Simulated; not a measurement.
# F6Sr2CuW, a composed functional: a self-consistent calculation at fixed positions

Program: an electronic-structure code (development build), plane waves with its own PAW datasets. The cell is a known structure type with other elements put in, at an estimated volume. It was generated, and needn't be a real material.

## Input

Lengths are in Å, energies in eV and positions fractional. Keys for the starting density, mixing and convergence are left out.

```yaml
crystal:
  lattice:
    - [0.0, 5.60058269, 0.0]
    - [5.60058269, 0.0, 0.0]
    - [2.80029134, 2.80029134, -4.34117791]
  atoms:
    - { symbol: F, position: [0.2261, 0.2261, 0.5478] }
    - { symbol: F, position: [0.7739, 0.7739, 0.4522] }
    - { symbol: Sr, position: [0.75, 0.25, 0.5] }
    - { symbol: Sr, position: [0.25, 0.75, 0.5] }
    - { symbol: F, position: [0.2872, 0.207, 0.0] }
    - { symbol: F, position: [0.207, 0.7128, 0.0] }
    - { symbol: F, position: [0.7128, 0.793, 0.0] }
    - { symbol: F, position: [0.793, 0.2872, 0.0] }
    - { symbol: Cu, position: [0.5, 0.5, 0.0] }
    - { symbol: W, position: [0.0, 0.0, 0.0] }
kpoints:
  mp_grid: { grid: [4, 4, 4], shift: [0.0, 0.0, 0.5] }
magnetization:
  spin_polarized: false
scf:
  occupations: { method: gaussian, width: 0.1627 }
  lower_state_search: "off"
hamiltonian:
  pseudopotentials: { kind: paw }
  xc: { exchange: pbe, correlation: pbe }
basis:
  ecutwfc: 420
```

## Result

- Free energy: -28948.4545 eV per cell, -2894.8454 eV per atom (its zero depends on the PAW datasets)
- Energy extrapolated to zero smearing: -28948.3565 eV per cell
- Valence electrons: 95
- k-points at the start of the run: 12
- Spin: not polarised

Electrons near each atom are the smooth valence density's integral over a sphere (radii in Å: F 0.96, Sr 1.40, Cu 1.40, W 1.40). The spheres may overlap, only waves up to 11 Å⁻¹ are summed, and the values aren't ionic charges.

| Atom | Electrons |
|---|---|
| F 1 | 6.76 |
| F 2 | 6.76 |
| Sr 3 | 8.02 |
| Sr 4 | 8.02 |
| F 5 | 6.78 |
| F 6 | 6.78 |
| F 7 | 6.78 |
| F 8 | 6.78 |
| Cu 9 | 18.76 |
| W 10 | 13.42 |

Long-wave Fourier components of the smooth valence density, as its integral over the cell times exp(-iG·r), in electrons:

| h k l | d, Å | Re | Im |
|---|---|---|---|
| 0 1 0 | 4.706 | -3.99 | 0.00 |
| 1 0 0 | 4.706 | -3.99 | 0.00 |
| 0 1 1 | 4.706 | -3.99 | 0.00 |
| 1 0 1 | 4.706 | -3.99 | 0.00 |
| 0 0 1 | 4.341 | 26.7 | 0.00 |
| 1 1 1 | 3.960 | 24.3 | 0.00 |
| 1 -1 0 | 3.960 | 24.3 | 0.00 |
| 1 1 0 | 2.926 | 19.1 | 0.00 |
| 1 1 2 | 2.926 | 19.1 | 0.00 |
| 1 -1 1 | 2.926 | 19.1 | 0.00 |
| 1 -1 -1 | 2.926 | 19.1 | 0.00 |
| 0 2 1 | 2.800 | 21.7 | 0.00 |
| 2 0 1 | 2.800 | 21.7 | 0.00 |
| 0 1 2 | 2.571 | -11.4 | 0.00 |

This state isn't known to be the ground state.
